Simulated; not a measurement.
# PdCoO2, PBE +U: a self-consistent calculation at fixed positions

Program: an electronic-structure code (development build), plane waves with its own PAW datasets. The cell is a slab in vacuum. It was generated, and needn't be a real material.

## Input

Lengths are in Å, energies in eV and positions fractional. Keys for the starting density, mixing and convergence are left out.

```yaml
crystal:
  lattice:
    - [2.811786, 0.0, 0.0]
    - [-1.323656, 6.168008, 0.0]
    - [0.0, 0.0, 18.51629965]
  atoms:
    - { symbol: Pd, position: [0.849311, 0.022818, 0.47540482] }
    - { symbol: Co, position: [0.124052, 0.552589, 0.540945] }
    - { symbol: O, position: [0.022086, 0.343391, 0.459055] }
    - { symbol: O, position: [0.689724, 0.689103, 0.48845596] }
  symmetry: { detect: false, time_reversal: true }
kpoints:
  mp_grid: { grid: [7, 3, 1], shift: [0.5, 0.0, 0.0] }
magnetization:
  spin_polarized: true
scf:
  occupations: { method: fermi_dirac }
  lower_state_search: "off"
hamiltonian:
  pseudopotentials: { kind: paw }
  xc: pbe
  hubbard:
    projectors: all-electron-ortho-atomic
    sites:
      - { species: Co, l: d, u_eff: 6.37 }
      - { species: Pd, l: d, u_eff: 3.37 }
efield:
  axis: 3
  dipole_correction: true
basis:
  ecutwfc: 420
```

## Result

- Free energy: -13224.2534 eV per cell, -3306.0633 eV per atom (its zero depends on the PAW datasets)
- Energy extrapolated to zero smearing: -13224.2138 eV per cell
- Valence electrons: 47
- k-points at the start of the run: 11
- Spin: collinear
- Total spin moment of the cell: about 1.9 μB

Electrons near each atom are the smooth valence density's integral over a sphere (radii in Å: Pd 1.40, Co 1.39, O 0.95). The spheres may overlap, only waves up to 11 Å⁻¹ are summed, and the values aren't ionic charges. The spin moments are the program's own, from other spheres that don't overlap.

| Atom | Electrons | Spin moment, μB |
|---|---|---|
| Pd 1 | 17.17 | -0.24 |
| Co 2 | 16.55 | 2.36 |
| O 3 | 5.40 | -0.59 |
| O 4 | 5.60 | -0.06 |

Long-wave Fourier components of the smooth valence density, as its integral over the cell times exp(-iG·r), in electrons:

| h k l | d, Å | Re | Im |
|---|---|---|---|
| 0 0 1 | 18.516 | -45.5 | -0.50 |
| 0 0 2 | 9.258 | 41.3 | 1.02 |
| 0 0 3 | 6.172 | -35.0 | -1.55 |
| 0 1 0 | 6.168 | -3.95 | 3.27 |
| 0 1 1 | 5.852 | 1.17 | -8.31 |
| 0 1 -1 | 5.852 | 5.99 | 1.78 |
| 0 1 2 | 5.133 | 2.01 | 12.8 |
| 0 1 -2 | 5.133 | -7.04 | -6.36 |
| 0 0 4 | 4.629 | 27.4 | 2.07 |
| 0 1 3 | 4.363 | -5.18 | -16.4 |
| 0 1 -3 | 4.363 | 7.06 | 10.1 |
| 0 0 5 | 3.703 | -19.4 | -2.55 |
| 0 1 4 | 3.702 | 7.98 | 18.7 |
| 0 1 -4 | 3.702 | -6.11 | -12.6 |

This state isn't known to be the ground state.
